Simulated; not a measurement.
# Cs2Ir2Cu2Se6, a composed functional: a self-consistent calculation at fixed positions

Program: an electronic-structure code (development build), plane waves with its own PAW datasets. The cell is a known structure type with other elements put in, at an estimated volume. It was generated, and needn't be a real material.

## Input

Lengths are in Å, energies in eV and positions fractional. Keys for the starting density, mixing and convergence are left out.

```yaml
crystal:
  lattice:
    - [4.110059, 0.0, 0.0]
    - [2.05503, -7.827787, 0.0]
    - [0.0, 0.0, -10.630239]
  atoms:
    - { symbol: Cs, position: [0.74208, 0.51584, 0.75] }
    - { symbol: Cs, position: [0.25792, 0.48416, 0.25] }
    - { symbol: Ir, position: [0.0, 0.0, 0.0] }
    - { symbol: Ir, position: [0.0, 0.0, 0.5] }
    - { symbol: Cu, position: [0.46548, 0.06904, 0.75] }
    - { symbol: Cu, position: [0.53452, 0.93096, 0.25] }
    - { symbol: Se, position: [0.38121, 0.23758, 0.94283] }
    - { symbol: Se, position: [0.61879, 0.76242, 0.44283] }
    - { symbol: Se, position: [0.61879, 0.76242, 0.05717] }
    - { symbol: Se, position: [0.38121, 0.23758, 0.55717] }
    - { symbol: Se, position: [0.05695, 0.8861, 0.75] }
    - { symbol: Se, position: [0.94305, 0.1139, 0.25] }
kpoints:
  mp_grid: { grid: [5, 3, 2], shift: [0.0, 0.5, 0.5] }
magnetization:
  spin_polarized: false
scf:
  occupations: { method: cold, width: 0.0883 }
  lower_state_search: "off"
hamiltonian:
  pseudopotentials: { kind: paw }
  xc: { exchange: r2scan, correlation: pbe }
basis:
  ecutwfc: 500
```

## Result

- Free energy: -81394.3672 eV per cell, -6782.8639 eV per atom (its zero depends on the PAW datasets)
- Energy extrapolated to zero smearing: -81394.3647 eV per cell
- Valence electrons: 186
- k-points at the start of the run: 8
- Spin: not polarised

Electrons near each atom are the smooth valence density's integral over a sphere (radii in Å: Cs 1.40, Ir 1.40, Cu 1.40, Se 1.40). The spheres may overlap, only waves up to 11 Å⁻¹ are summed, and the values aren't ionic charges.

| Atom | Electrons |
|---|---|
| Cs 1 | 6.69 |
| Cs 2 | 6.69 |
| Ir 3 | 15.38 |
| Ir 4 | 15.38 |
| Cu 5 | 18.45 |
| Cu 6 | 18.45 |
| Se 7 | 14.92 |
| Se 8 | 14.92 |
| Se 9 | 14.92 |
| Se 10 | 14.92 |
| Se 11 | 14.95 |
| Se 12 | 14.95 |

Long-wave Fourier components of the smooth valence density, as its integral over the cell times exp(-iG·r), in electrons:

| h k l | d, Å | Re | Im |
|---|---|---|---|
| 0 1 0 | 7.828 | 76.7 | 0.00 |
| 0 1 1 | 6.303 | 14.9 | 0.00 |
| 0 1 -1 | 6.303 | -14.9 | 0.00 |
| 0 0 2 | 5.315 | -4.12 | 0.00 |
| 0 1 2 | 4.397 | -10.6 | 0.00 |
| 0 1 -2 | 4.397 | -10.6 | 0.00 |
| 1 0 0 | 3.975 | -20.9 | 0.00 |
| 1 1 0 | 3.975 | -20.9 | 0.00 |
| 0 2 0 | 3.914 | 7.46 | 0.00 |
| 1 0 1 | 3.724 | 18.6 | 0.00 |
| 1 0 -1 | 3.724 | -18.6 | 0.00 |
| 1 1 1 | 3.724 | -18.6 | 0.00 |
| 1 1 -1 | 3.724 | 18.6 | 0.00 |
| 0 2 1 | 3.673 | 4.16 | 0.00 |

This state isn't known to be the ground state.
